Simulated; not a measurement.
# PdTe2, PBE: a self-consistent calculation at fixed positions

Program: an electronic-structure code (development build), plane waves with its own PAW datasets. The cell is a known structure type with other elements put in, then strained and with its atoms displaced. It was generated, and needn't be a real material.

## Input

Lengths are in Å, energies in eV and positions fractional. Keys for the starting density, mixing and convergence are left out.

```yaml
crystal:
  lattice:
    - [3.515008, 2.148995, -0.006547]
    - [3.510687, -2.141953, -0.000363]
    - [0.008151, 0.007107, -4.944663]
  atoms:
    - { symbol: Pd, position: [0.062895, 0.970372, 0.008286] }
    - { symbol: Te, position: [0.760705, 0.693717, 0.729698] }
    - { symbol: Te, position: [0.291132, 0.258414, 0.267637] }
kpoints:
  mp_grid: { grid: [5, 5, 4], shift: [0.0, 0.0, 0.5] }
magnetization:
  spin_polarized: false
scf:
  occupations: { method: fermi_dirac }
  lower_state_search: "off"
hamiltonian:
  pseudopotentials: { kind: paw }
  xc: pbe
basis:
  ecutwfc: 420
```

## Result

- Free energy: -20932.3215 eV per cell, -6977.4405 eV per atom (its zero depends on the PAW datasets)
- Energy extrapolated to zero smearing: -20932.2967 eV per cell
- Valence electrons: 50
- k-points at the start of the run: 50
- Spin: not polarised

Electrons near each atom are the smooth valence density's integral over a sphere (radii in Å: Pd 1.40, Te 1.40). The spheres may overlap, only waves up to 11 Å⁻¹ are summed, and the values aren't ionic charges.

| Atom | Electrons |
|---|---|
| Pd 1 | 17.67 |
| Te 2 | 14.10 |
| Te 3 | 14.27 |

Long-wave Fourier components of the smooth valence density, as its integral over the cell times exp(-iG·r), in electrons:

| h k l | d, Å | Re | Im |
|---|---|---|---|
| 0 0 1 | 4.945 | 12.1 | -0.81 |
| 1 0 0 | 3.665 | 10.2 | -4.78 |
| 0 1 0 | 3.659 | 8.71 | 1.79 |
| 1 1 0 | 3.513 | -7.40 | -2.47 |
| 1 0 1 | 2.950 | -7.44 | -2.22 |
| 0 1 -1 | 2.943 | 29.3 | 5.30 |
| 0 1 1 | 2.940 | -5.85 | -1.25 |
| 1 0 -1 | 2.939 | 28.9 | -6.99 |
| 1 1 1 | 2.867 | 18.1 | -2.98 |
| 1 1 -1 | 2.860 | 7.84 | -1.70 |
| 0 0 2 | 2.472 | -5.41 | -1.28 |
| 1 -1 0 | 2.146 | 19.3 | -8.53 |
| 2 1 0 | 2.057 | 11.0 | -5.20 |
| 1 2 0 | 2.054 | 13.5 | 0.61 |

This state isn't known to be the ground state.
